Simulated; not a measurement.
# Hf2Si2Bi2, r2SCAN: a self-consistent calculation at fixed positions

Program: an electronic-structure code (development build), plane waves with its own PAW datasets. The cell is a known structure type with other elements put in, then strained and with its atoms displaced. It was generated, and needn't be a real material.

## Input

Lengths are in Å, energies in eV and positions fractional. Keys for the starting density, mixing and convergence are left out.

```yaml
crystal:
  lattice:
    - [3.649206, 0.052154, 0.006264]
    - [0.052154, 3.529723, -0.041754]
    - [0.016608, -0.110701, 9.87843]
  atoms:
    - { symbol: Hf, position: [0.931316, 0.490312, 0.219915] }
    - { symbol: Hf, position: [0.487309, 0.993452, 0.806995] }
    - { symbol: Si, position: [0.013926, 0.935657, 0.998421] }
    - { symbol: Si, position: [0.58597, 0.396091, 0.003056] }
    - { symbol: Bi, position: [0.998128, 0.501054, 0.67044] }
    - { symbol: Bi, position: [0.567323, 0.89216, 0.381048] }
kpoints:
  mp_grid: { grid: [5, 5, 2], shift: [0.5, 0.0, 0.0] }
magnetization:
  spin_polarized: false
scf:
  occupations: { method: fermi_dirac }
  lower_state_search: "off"
hamiltonian:
  pseudopotentials: { kind: paw }
  xc: r2scan
basis:
  ecutwfc: 500
```

## Result

- Free energy: -57565.2614 eV per cell, -9594.2102 eV per atom (its zero depends on the PAW datasets)
- Energy extrapolated to zero smearing: -57565.2097 eV per cell
- Valence electrons: 90
- k-points at the start of the run: 26
- Spin: not polarised

Electrons near each atom are the smooth valence density's integral over a sphere (radii in Å: Hf 1.40, Si 1.40, Bi 1.40). The spheres may overlap, only waves up to 11 Å⁻¹ are summed, and the values aren't ionic charges.

| Atom | Electrons |
|---|---|
| Hf 1 | 24.21 |
| Hf 2 | 24.34 |
| Si 3 | 3.76 |
| Si 4 | 3.88 |
| Bi 5 | 13.10 |
| Bi 6 | 13.11 |

Long-wave Fourier components of the smooth valence density, as its integral over the cell times exp(-iG·r), in electrons:

| h k l | d, Å | Re | Im |
|---|---|---|---|
| 0 0 1 | 9.876 | 3.57 | 1.62 |
| 0 0 2 | 4.938 | -37.3 | 8.07 |
| 1 0 0 | 3.648 | -0.74 | 11.5 |
| 0 1 0 | 3.528 | -1.80 | 5.15 |
| 1 0 1 | 3.426 | 10.2 | -21.9 |
| 1 0 -1 | 3.418 | -13.1 | 19.7 |
| 0 1 -1 | 3.347 | 0.51 | -27.6 |
| 0 1 1 | 3.298 | 4.30 | 18.8 |
| 0 0 3 | 3.292 | -9.51 | -0.67 |
| 1 0 2 | 2.940 | -5.64 | -35.7 |
| 1 0 -2 | 2.929 | -6.62 | 25.5 |
| 0 1 -2 | 2.902 | 13.3 | -29.5 |
| 0 1 2 | 2.840 | 2.08 | 29.8 |
| 1 1 0 | 2.574 | -40.7 | -10.7 |

This state isn't known to be the ground state.
